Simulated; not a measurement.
# N2Co2, PBEsol: a self-consistent calculation at fixed positions

Program: an electronic-structure code (development build), plane waves with its own PAW datasets. The cell is a known structure type with other elements put in, at an estimated volume. It was generated, and needn't be a real material.

## Input

Lengths are in Å, energies in eV and positions fractional. Keys for the starting density, mixing and convergence are left out.

```yaml
crystal:
  lattice:
    - [2.731896, 0.0, 0.0]
    - [-1.365948, 2.365894, 0.0]
    - [0.0, 0.0, 5.099172]
  atoms:
    - { symbol: "N", position: [0.0, 0.0, 0.0] }
    - { symbol: "N", position: [0.0, 0.0, 0.5] }
    - { symbol: Co, position: [0.3333, 0.6667, 0.25], spin: 2.33, spin_axis: [-0.89139, -0.16009, 0.42403] }
    - { symbol: Co, position: [0.6666, 0.3333, 0.75], spin: 2.33, spin_axis: [-0.12823, 0.1759, 0.97602] }
kpoints:
  mp_grid: { grid: [7, 7, 4], shift: [0.0, 0.0, 0.5] }
magnetization:
  noncollinear: true
  spin_orbit: false
scf:
  occupations: { method: fermi_dirac, width: 0.05 }
hamiltonian:
  pseudopotentials: { kind: paw }
  xc: pbesol
basis:
  ecutwfc: 420
```

## Result

The moments were held by a constraint that the input above leaves out: spin_locking {"lock_directions": true}.

- Free energy: -10940.6420 eV per cell, -2735.1605 eV per atom (its zero depends on the PAW datasets)
- Energy extrapolated to zero smearing: -10940.6181 eV per cell
- Valence electrons: 44
- k-points at the start of the run: 32
- Spin: spinor wavefunctions, with every site's spin moment under 0.01 μB

Electrons near each atom are the smooth valence density's integral over a sphere (radii in Å: N 1.02, Co 1.39). The spheres may overlap, only waves up to 11 Å⁻¹ are summed, and the values aren't ionic charges.

| Atom | Electrons |
|---|---|
| N 1 | 4.85 |
| N 2 | 4.85 |
| Co 3 | 17.44 |
| Co 4 | 17.44 |

Long-wave Fourier components of the smooth valence density, as the integral over the cell of the density times exp(-iG·r), in electrons:

| h k l | d, Å | Re | Im |
|---|---|---|---|
| 0 0 2 | 2.550 | -17.2 | 0.00 |
| 0 1 0 | 2.366 | -5.67 | 0.00 |
| 1 0 0 | 2.366 | -5.68 | 0.00 |
| 1 -1 0 | 2.366 | -5.68 | 0.00 |
| 0 1 1 | 2.146 | 17.5 | 0.00 |
| 0 1 -1 | 2.146 | -17.5 | 0.00 |
| 1 0 1 | 2.146 | -17.5 | -0.01 |
| 1 0 -1 | 2.146 | 17.5 | 0.01 |
| 1 -1 1 | 2.146 | 17.5 | 0.01 |
| 1 -1 -1 | 2.146 | -17.5 | -0.01 |
| 0 1 2 | 1.734 | 11.3 | 0.00 |
| 0 1 -2 | 1.734 | 11.3 | 0.00 |
| 1 0 2 | 1.734 | 11.3 | 0.00 |
| 1 0 -2 | 1.734 | 11.3 | 0.00 |
